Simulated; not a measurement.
# Li4Si2Ba2, RPBE with spin-orbit coupling: a self-consistent calculation at fixed positions

Program: an electronic-structure code (development build), plane waves with its own PAW datasets. The cell matches entry 7221325 of the Crystallography Open Database, at 0.994 times its volume per atom.

## Input

Lengths are in Å, energies in eV and positions fractional. Keys for the starting density, mixing and convergence are left out.

```yaml
crystal:
  lattice:
    - [4.730198, 0.0, 0.0]
    - [0.0, 6.736042, 0.0]
    - [0.0, 0.0, 6.237076]
  atoms:
    - { symbol: Li, position: [0.0, 0.25, 0.598] }
    - { symbol: Li, position: [0.0, 0.75, 0.598] }
    - { symbol: Li, position: [0.5, 0.25, 0.402] }
    - { symbol: Li, position: [0.5, 0.75, 0.402] }
    - { symbol: Si, position: [0.0, 0.5, 0.302] }
    - { symbol: Si, position: [0.5, 0.0, 0.698] }
    - { symbol: Ba, position: [0.0, 0.0, 0.098] }
    - { symbol: Ba, position: [0.5, 0.5, 0.902] }
kpoints:
  mp_grid: { grid: [4, 3, 3], shift: [0.5, 0.5, 0.0] }
magnetization:
  noncollinear: true
  spin_orbit: true
scf:
  occupations: { method: fermi_dirac }
hamiltonian:
  pseudopotentials: { kind: paw_fr }
  xc: rpbe
basis:
  ecutwfc: 420
```

## Result

- Free energy: -14029.1511 eV per cell, -1753.6439 eV per atom (its zero depends on the PAW datasets)
- Energy extrapolated to zero smearing: -14029.1219 eV per cell
- Valence electrons: 40
- k-points at the start of the run: 8
- Spin: spinor wavefunctions, with every site's spin moment under 0.01 μB

Electrons near each atom are the smooth valence density's integral over a sphere (radii in Å: Li 1.40, Si 1.40, Ba 1.40). The spheres may overlap, only waves up to 11 Å⁻¹ are summed, and the values aren't ionic charges.

| Atom | Electrons |
|---|---|
| Li 1 | 2.70 |
| Li 2 | 2.70 |
| Li 3 | 2.70 |
| Li 4 | 2.70 |
| Si 5 | 3.08 |
| Si 6 | 3.08 |
| Ba 7 | 7.37 |
| Ba 8 | 7.37 |

Long-wave Fourier components of the smooth valence density, as the integral over the cell of the density times exp(-iG·r), in electrons:

| h k l | d, Å | Re | Im |
|---|---|---|---|
| 0 0 1 | 6.237 | 1.65 | 0.00 |
| 0 1 1 | 4.577 | 0.00 | -2.01 |
| 0 1 -1 | 4.577 | 0.00 | 2.01 |
| 1 1 0 | 3.871 | 6.01 | 0.00 |
| 1 -1 0 | 3.871 | 6.01 | 0.00 |
| 1 0 1 | 3.769 | 0.00 | -4.49 |
| 1 0 -1 | 3.769 | 0.00 | 4.49 |
| 0 2 0 | 3.368 | 3.45 | 0.00 |
| 1 1 1 | 3.289 | 7.41 | 0.00 |
| 1 1 -1 | 3.289 | 7.41 | 0.00 |
| 1 -1 1 | 3.289 | 7.41 | 0.00 |
| 1 -1 -1 | 3.289 | 7.41 | 0.00 |
| 0 0 2 | 3.119 | 3.17 | 0.00 |
| 0 2 1 | 2.963 | 10.9 | 0.00 |

This state isn't known to be the ground state.
